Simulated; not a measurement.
# CZr, PBE0: a self-consistent calculation at fixed positions

Program: an electronic-structure code (development build), plane waves with its own PAW datasets. The cell is a known structure type with other elements put in, then strained and with its atoms displaced. It was generated, and needn't be a real material.

## Input

Lengths are in Å, energies in eV and positions fractional. Keys for the starting density, mixing and convergence are left out.

```yaml
crystal:
  lattice:
    - [0.040607, 2.289033, 2.254177]
    - [2.372043, 0.028092, 2.266693]
    - [2.333507, 2.263014, 0.066627]
  atoms:
    - { symbol: C, position: [0.93156, 0.041737, 0.01209] }
    - { symbol: Zr, position: [0.436125, 0.488075, 0.605534] }
kpoints:
  mp_grid: { grid: [4, 4, 4], shift: [0, 0, 0] }
magnetization:
  spin_polarized: false
scf:
  occupations: { method: fermi_dirac }
hamiltonian:
  pseudopotentials: { kind: paw }
  xc: pbe0
basis:
  ecutwfc: 420
```

## Result

The hybrid ran on the mesh above. Its free energy and density were then corrected to a 7×7×7 mesh, by adding the change that a PBE run showed between the two meshes.

- Free energy: -4438.1239 eV per cell, -2219.0620 eV per atom (its zero depends on the PAW datasets)
- Valence electrons: 16
- k-points at the start of the run: 36
- Spin: not polarised

Electrons near each atom are the smooth valence density's integral over a sphere (radii in Å: C 1.06, Zr 1.40). The spheres may overlap, only waves up to 11 Å⁻¹ are summed, and the values aren't ionic charges.

| Atom | Electrons |
|---|---|
| C 1 | 4.07 |
| Zr 2 | 10.59 |

Long-wave Fourier components of the smooth valence density, as its integral over the cell times exp(-iG·r), in electrons:

| h k l | d, Å | Re | Im |
|---|---|---|---|
| 1 1 1 | 2.677 | -2.89 | 1.16 |
| 0 1 0 | 2.631 | -2.97 | -0.94 |
| 1 0 0 | 2.614 | -2.68 | -1.08 |
| 0 0 1 | 2.573 | -1.78 | 2.88 |
| 0 1 1 | 2.331 | 5.19 | -2.90 |
| 1 0 1 | 2.261 | 5.34 | -0.39 |
| 1 1 0 | 2.226 | 5.01 | 2.00 |
| 1 2 1 | 1.639 | 2.51 | -0.34 |
| 1 1 2 | 1.623 | 1.85 | -1.37 |
| 1 -1 0 | 1.623 | 2.20 | 1.00 |
| 2 1 1 | 1.606 | 2.21 | 0.67 |
| 1 0 -1 | 1.583 | 1.33 | 1.78 |
| 0 1 -1 | 1.567 | 1.75 | 0.99 |
| 1 2 2 | 1.413 | -0.51 | 0.74 |

This state isn't known to be the ground state.
